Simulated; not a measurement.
# Sr2Sc2Te8, r2SCAN with spin-orbit coupling: a self-consistent calculation at fixed positions

Program: an electronic-structure code (development build), plane waves with its own PAW datasets. The cell is a known structure type with other elements put in, at an estimated volume. It was generated, and needn't be a real material.

## Input

Lengths are in Å, energies in eV and positions fractional. Keys for the starting density, mixing and convergence are left out.

```yaml
crystal:
  lattice:
    - [5.014897, 0.0, 0.0]
    - [2.507448, -9.227308, 0.0]
    - [0.0, 0.0, -7.181607]
  atoms:
    - { symbol: Sr, position: [0.34183, 0.31634, 0.95382] }
    - { symbol: Sr, position: [0.65817, 0.68366, 0.45382] }
    - { symbol: Sc, position: [0.9165, 0.167, 0.4052] }
    - { symbol: Sc, position: [0.0835, 0.833, 0.9052] }
    - { symbol: Te, position: [0.8398, 0.3204, 0.687] }
    - { symbol: Te, position: [0.1602, 0.6796, 0.187] }
    - { symbol: Te, position: [0.0327, 0.9346, 0.5709] }
    - { symbol: Te, position: [0.9673, 0.0654, 0.0709] }
    - { symbol: Te, position: [0.7999, 0.4002, 0.2131] }
    - { symbol: Te, position: [0.2001, 0.5998, 0.7131] }
    - { symbol: Te, position: [0.4157, 0.1686, 0.387] }
    - { symbol: Te, position: [0.5843, 0.8314, 0.887] }
kpoints:
  mp_grid: { grid: [4, 2, 3], shift: [0.5, 0.0, 0.5] }
magnetization:
  noncollinear: true
  spin_orbit: true
scf:
  occupations: { method: fermi_dirac, width: 0.0222 }
hamiltonian:
  pseudopotentials: { kind: paw_fr }
  xc: r2scan
basis:
  ecutwfc: 500
```

## Result

- Free energy: -67253.0612 eV per cell, -5604.4218 eV per atom (its zero depends on the PAW datasets)
- Energy extrapolated to zero smearing: -67253.0521 eV per cell
- Valence electrons: 170
- k-points at the start of the run: 8
- Spin: spinor wavefunctions, with every site's spin moment under 0.01 μB

Electrons near each atom are the smooth valence density's integral over a sphere (radii in Å: Sr 1.40, Sc 1.40, Te 1.40). The spheres may overlap, only waves up to 11 Å⁻¹ are summed, and the values aren't ionic charges.

| Atom | Electrons |
|---|---|
| Sr 1 | 8.08 |
| Sr 2 | 8.08 |
| Sc 3 | 10.52 |
| Sc 4 | 10.52 |
| Te 5 | 14.27 |
| Te 6 | 14.27 |
| Te 7 | 14.35 |
| Te 8 | 14.35 |
| Te 9 | 14.28 |
| Te 10 | 14.28 |
| Te 11 | 14.31 |
| Te 12 | 14.31 |

Long-wave Fourier components of the smooth valence density, as its integral over the cell times exp(-iG·r), in electrons:

| h k l | d, Å | Re | Im |
|---|---|---|---|
| 0 1 0 | 9.227 | 7.93 | 0.00 |
| 0 1 1 | 5.667 | -17.8 | 13.8 |
| 0 1 -1 | 5.667 | 17.8 | 13.8 |
| 1 0 0 | 4.839 | 32.0 | 0.00 |
| 1 1 0 | 4.839 | 32.0 | 0.00 |
| 0 2 0 | 4.614 | -21.6 | 0.00 |
| 1 0 1 | 4.013 | 5.11 | -5.58 |
| 1 0 -1 | 4.013 | -5.11 | -5.58 |
| 1 1 1 | 4.013 | -5.11 | 5.58 |
| 1 1 -1 | 4.013 | 5.11 | 5.58 |
| 1 2 0 | 3.887 | -10.4 | 0.00 |
| 1 -1 0 | 3.887 | -10.4 | 0.00 |
| 0 2 1 | 3.882 | -25.1 | 17.4 |
| 0 2 -1 | 3.882 | 25.1 | 17.4 |

This state isn't known to be the ground state.
